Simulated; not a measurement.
# La2Pd2Sb2, r2SCAN: a self-consistent calculation at fixed positions

Program: an electronic-structure code (development build), plane waves with its own PAW datasets. The cell is a known structure type with other elements put in, then strained and with its atoms displaced. It was generated, and needn't be a real material.

## Input

Lengths are in Å, energies in eV and positions fractional. Keys for the starting density, mixing and convergence are left out.

```yaml
crystal:
  lattice:
    - [4.653535, 0.021378, -0.005474]
    - [-2.308254, 4.025807, 0.00282]
    - [-0.010011, 0.000175, 8.513215]
  atoms:
    - { symbol: La, position: [0.97713, 0.029414, 0.94394] }
    - { symbol: La, position: [0.0652, 0.031996, 0.478584] }
    - { symbol: Pd, position: [0.381692, 0.727994, 0.242192] }
    - { symbol: Pd, position: [0.741321, 0.403131, 0.731093] }
    - { symbol: Sb, position: [0.398472, 0.721765, 0.769741] }
    - { symbol: Sb, position: [0.779353, 0.342388, 0.255144] }
kpoints:
  mp_grid: { grid: [5, 5, 2], shift: [0.5, 0.0, 0.5] }
magnetization:
  spin_polarized: false
scf:
  occupations: { method: gaussian, width: 0.0425 }
  lower_state_search: "off"
hamiltonian:
  pseudopotentials: { kind: paw }
  xc: r2scan
basis:
  ecutwfc: 500
```

## Result

- Free energy: -39505.0111 eV per cell, -6584.1685 eV per atom (its zero depends on the PAW datasets)
- Energy extrapolated to zero smearing: -39505.0107 eV per cell
- Valence electrons: 88
- k-points at the start of the run: 25
- Spin: not polarised

Electrons near each atom are the smooth valence density's integral over a sphere (radii in Å: La 1.40, Pd 1.40, Sb 1.40). The spheres may overlap, only waves up to 11 Å⁻¹ are summed, and the values aren't ionic charges.

| Atom | Electrons |
|---|---|
| La 1 | 8.23 |
| La 2 | 8.12 |
| Pd 3 | 17.44 |
| Pd 4 | 17.41 |
| Sb 5 | 13.40 |
| Sb 6 | 13.37 |

Long-wave Fourier components of the smooth valence density, as the integral over the cell of the density times exp(-iG·r), in electrons:

| h k l | d, Å | Re | Im |
|---|---|---|---|
| 0 0 1 | 8.513 | -0.39 | 1.74 |
| 0 0 2 | 4.257 | -39.8 | 4.58 |
| 1 0 0 | 4.048 | -6.61 | 7.35 |
| 0 1 0 | 4.036 | -9.81 | 5.28 |
| 1 -1 0 | 4.016 | -19.0 | 5.92 |
| 1 0 -1 | 3.658 | 5.23 | -0.46 |
| 1 0 1 | 3.653 | -8.04 | -0.17 |
| 0 1 1 | 3.647 | 3.19 | -0.85 |
| 0 1 -1 | 3.647 | -1.32 | 7.33 |
| 1 -1 -1 | 3.635 | -8.51 | -0.76 |
| 1 -1 1 | 3.629 | 8.13 | 12.4 |
| 1 0 -2 | 2.936 | 17.8 | -10.7 |
| 1 0 2 | 2.930 | 23.0 | -5.30 |
| 0 1 2 | 2.929 | 21.9 | -2.18 |

This state isn't known to be the ground state.
